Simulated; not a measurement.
# S18, PBE: a self-consistent calculation at fixed positions

Program: an electronic-structure code (development build), plane waves with its own PAW datasets. The cell is a slab in vacuum. It was generated, and needn't be a real material.

## Input

Lengths are in Å, energies in eV and positions fractional. Keys for the starting density, mixing and convergence are left out.

```yaml
crystal:
  lattice:
    - [7.308873, 0.0, 0.0]
    - [-0.0805, -4.434972, 0.0]
    - [0.0, 0.0, 22.927173]
  atoms:
    - { symbol: S, position: [0.062259, 0.649213, 0.158884] }
    - { symbol: S, position: [0.587866, 0.652557, 0.438174] }
    - { symbol: S, position: [0.112374, 0.323363, 0.239714] }
    - { symbol: S, position: [0.620994, 0.335065, 0.503648] }
    - { symbol: S, position: [0.923828, 0.968904, 0.214799] }
    - { symbol: S, position: [0.419562, 0.025322, 0.49239] }
    - { symbol: S, position: [0.573601, 0.429384, 0.15261] }
    - { symbol: S, position: [0.082632, 0.435795, 0.423709] }
    - { symbol: S, position: [0.604911, 0.729712, 0.090119] }
    - { symbol: S, position: [0.126517, 0.781729, 0.358013] }
    - { symbol: S, position: [0.421234, 0.088134, 0.100342] }
    - { symbol: S, position: [0.912894, 0.104, 0.380206] }
    - { symbol: S, position: [0.953913, 0.181673, 0.057656] }
    - { symbol: S, position: [0.472886, 0.21705, 0.332153] }
    - { symbol: S, position: [0.466182, 0.866886, 0.258291] }
    - { symbol: S, position: [0.985876, 0.906272, 0.545831] }
    - { symbol: S, position: [0.149409, 0.530272, 0.019628] }
    - { symbol: S, position: [0.650385, 0.525463, 0.300669] }
kpoints:
  mp_grid: { grid: [3, 4, 1], shift: [0.0, 0.5, 0.0] }
magnetization:
  spin_polarized: false
scf:
  occupations: { method: fermi_dirac }
  lower_state_search: "off"
hamiltonian:
  pseudopotentials: { kind: paw }
  xc: pbe
basis:
  ecutwfc: 420
```

## Result

- Free energy: -16228.8669 eV per cell, -901.6037 eV per atom (its zero depends on the PAW datasets)
- Energy extrapolated to zero smearing: -16228.6237 eV per cell
- Valence electrons: 108
- k-points at the start of the run: 6
- Spin: not polarised

Electrons near each atom are the smooth valence density's integral over a sphere (radii in Å: S 1.32). The spheres may overlap, only waves up to 11 Å⁻¹ are summed, and the values aren't ionic charges.

| Atom | Electrons |
|---|---|
| S 1 | 5.11 |
| S 2 | 5.24 |
| S 3 | 5.16 |
| S 4 | 5.47 |
| S 5 | 5.28 |
| S 6 | 5.28 |
| S 7 | 5.47 |
| S 8 | 5.25 |
| S 9 | 5.55 |
| S 10 | 5.26 |
| S 11 | 5.29 |
| S 12 | 5.26 |
| S 13 | 4.93 |
| S 14 | 5.36 |
| S 15 | 5.14 |
| S 16 | 4.77 |
| S 17 | 4.93 |
| S 18 | 5.38 |

Long-wave Fourier components of the smooth valence density, as its integral over the cell times exp(-iG·r), in electrons:

| h k l | d, Å | Re | Im |
|---|---|---|---|
| 0 0 1 | 22.927 | -11.9 | -59.6 |
| 0 0 2 | 11.464 | 8.25 | -3.55 |
| 0 0 3 | 7.642 | -7.68 | -13.9 |
| 1 0 0 | 7.308 | 0.08 | 0.24 |
| 1 0 1 | 6.963 | 3.31 | -1.85 |
| 1 0 -1 | 6.963 | 3.22 | -5.43 |
| 1 0 2 | 6.162 | 1.79 | 0.12 |
| 1 0 -2 | 6.162 | -1.16 | -0.26 |
| 0 0 4 | 5.732 | 3.20 | -7.50 |
| 1 0 3 | 5.282 | 6.38 | -1.97 |
| 1 0 -3 | 5.282 | 5.65 | -7.17 |
| 0 0 5 | 4.585 | -6.21 | -2.37 |
| 1 0 4 | 4.510 | -0.29 | 3.44 |
| 1 0 -4 | 4.510 | -2.70 | -6.86 |

This state isn't known to be the ground state.
